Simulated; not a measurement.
# O2, a composed functional: a self-consistent calculation at fixed positions

Program: an electronic-structure code (development build), plane waves with its own PAW datasets. The system is an isolated atom, molecule or cluster in a periodic box.

## Input

Lengths are in Å, energies in eV and positions fractional. Keys for the starting density, mixing and convergence are left out.

```yaml
crystal:
  lattice:
    - [10.376284, 0.0, 0.0]
    - [0.0, 11.77062, 0.0]
    - [0.0, 0.0, 13.308906]
  atoms:
    - { symbol: O, position: [0.682618, 0.170525, 0.938689] }
    - { symbol: O, position: [0.664518, 0.136153, 0.040794] }
kpoints:
  mp_grid: { grid: [1, 1, 1], shift: [0.0, 0.0, 0.0] }
magnetization:
  spin_polarized: false
scf:
  occupations: { method: gaussian, width: 0.0164 }
  lower_state_search: "off"
hamiltonian:
  pseudopotentials: { kind: paw }
  xc: { exchange: rpw86, correlation: lyp }
basis:
  ecutwfc: 420
```

## Result

- Free energy: -1140.7604 eV per cell, -570.3802 eV per atom (its zero depends on the PAW datasets)
- Energy extrapolated to zero smearing: -1140.7511 eV per cell
- Valence electrons: 12
- k-points at the start of the run: 1
- Spin: not polarised

Electrons near each atom are the smooth valence density's integral over a sphere (radii in Å: O 0.95). The spheres may overlap, only waves up to 11 Å⁻¹ are summed, and the values aren't ionic charges.

| Atom | Electrons |
|---|---|
| O 1 | 5.34 |
| O 2 | 5.34 |

Long-wave Fourier components of the smooth valence density, as its integral over the cell times exp(-iG·r), in electrons:

| h k l | d, Å | Re | Im |
|---|---|---|---|
| 0 0 1 | 13.309 | 11.1 | 0.72 |
| 0 1 0 | 11.771 | 6.64 | -9.55 |
| 1 0 0 | 10.376 | -5.35 | 10.3 |
| 0 1 1 | 8.817 | 6.98 | -8.77 |
| 0 1 -1 | 8.817 | 5.39 | -8.93 |
| 1 0 1 | 8.183 | -5.69 | 9.40 |
| 1 0 -1 | 8.183 | -4.27 | 9.68 |
| 1 1 0 | 7.784 | 5.19 | 9.89 |
| 1 -1 0 | 7.784 | -11.2 | 1.43 |
| 1 1 1 | 6.719 | 4.46 | 10.0 |
| 1 1 -1 | 6.719 | 5.12 | 8.38 |
| 1 -1 1 | 6.719 | -10.3 | 0.65 |
| 1 -1 -1 | 6.719 | -10.5 | 2.04 |
| 0 0 2 | 6.654 | 8.81 | 1.14 |

This state isn't known to be the ground state.
